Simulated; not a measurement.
# Au4Ba2P8, PBE: a self-consistent calculation at fixed positions

Program: an electronic-structure code (development build), plane waves with its own PAW datasets. The cell is a slab in vacuum. It was generated, and needn't be a real material.

## Input

Lengths are in Å, energies in eV and positions fractional. Keys for the starting density, mixing and convergence are left out.

```yaml
crystal:
  lattice:
    - [5.407192, 0.0, 0.0]
    - [-2.012144, -11.066658, 0.0]
    - [0.0, 0.0, 19.74332729]
  atoms:
    - { symbol: Au, position: [0.593709, 0.598278, 0.41537192] }
    - { symbol: Au, position: [0.348724, 0.987548, 0.49875464] }
    - { symbol: Au, position: [0.721027, 0.517688, 0.56350318] }
    - { symbol: Au, position: [0.918985, 0.111933, 0.47850102] }
    - { symbol: Ba, position: [0.486212, 0.297135, 0.45910731] }
    - { symbol: Ba, position: [0.825781, 0.809196, 0.52436109] }
    - { symbol: P, position: [0.97522, 0.60123, 0.37501257] }
    - { symbol: P, position: [0.222305, 0.610789, 0.45960385] }
    - { symbol: P, position: [0.403108, 0.905108, 0.3908703] }
    - { symbol: P, position: [0.383699, 0.005057, 0.62172113] }
    - { symbol: P, position: [0.36505, 0.503589, 0.60789706] }
    - { symbol: P, position: [0.074669, 0.461898, 0.52459263] }
    - { symbol: P, position: [0.917734, 0.190368, 0.59661724] }
    - { symbol: P, position: [0.293149, 0.179943, 0.62498743] }
kpoints:
  mp_grid: { grid: [4, 2, 1], shift: [0.0, 0.0, 0.0] }
magnetization:
  spin_polarized: false
scf:
  occupations: { method: fermi_dirac }
hamiltonian:
  pseudopotentials: { kind: paw }
  xc: pbe
basis:
  ecutwfc: 420
efield:
  axis: 3
  dipole_correction: true
```

## Result

- Free energy: -70539.7728 eV per cell, -5038.5552 eV per atom (its zero depends on the PAW datasets)
- Energy extrapolated to zero smearing: -70539.5819 eV per cell
- Valence electrons: 136
- k-points at the start of the run: 6
- Spin: not polarised

Electrons near each atom are the smooth valence density's integral over a sphere (radii in Å: Au 1.40, Ba 1.40, P 1.39). The spheres may overlap, only waves up to 11 Å⁻¹ are summed, and the values aren't ionic charges.

| Atom | Electrons |
|---|---|
| Au 1 | 18.16 |
| Au 2 | 17.93 |
| Au 3 | 18.24 |
| Au 4 | 17.76 |
| Ba 5 | 7.31 |
| Ba 6 | 7.32 |
| P 7 | 4.72 |
| P 8 | 5.08 |
| P 9 | 4.08 |
| P 10 | 4.47 |
| P 11 | 4.83 |
| P 12 | 4.93 |
| P 13 | 4.36 |
| P 14 | 4.64 |

Long-wave Fourier components of the smooth valence density, as its integral over the cell times exp(-iG·r), in electrons:

| h k l | d, Å | Re | Im |
|---|---|---|---|
| 0 0 1 | 19.743 | -121 | -0.21 |
| 0 1 0 | 11.067 | -4.50 | 0.77 |
| 0 0 2 | 9.872 | 84.8 | 1.71 |
| 0 1 1 | 9.654 | 11.4 | 2.59 |
| 0 1 -1 | 9.654 | -7.84 | -2.44 |
| 0 1 2 | 7.367 | -7.01 | -4.07 |
| 0 1 -2 | 7.367 | 18.5 | -0.67 |
| 0 0 3 | 6.581 | -44.3 | -4.31 |
| 0 1 3 | 5.657 | -8.58 | 2.43 |
| 0 1 -3 | 5.657 | -23.7 | 8.49 |
| 0 2 0 | 5.533 | 38.5 | -32.0 |
| 0 2 1 | 5.328 | -41.0 | 31.5 |
| 0 2 -1 | 5.328 | -28.7 | 23.7 |
| 1 0 0 | 5.320 | -13.6 | 11.3 |

This state isn't known to be the ground state.
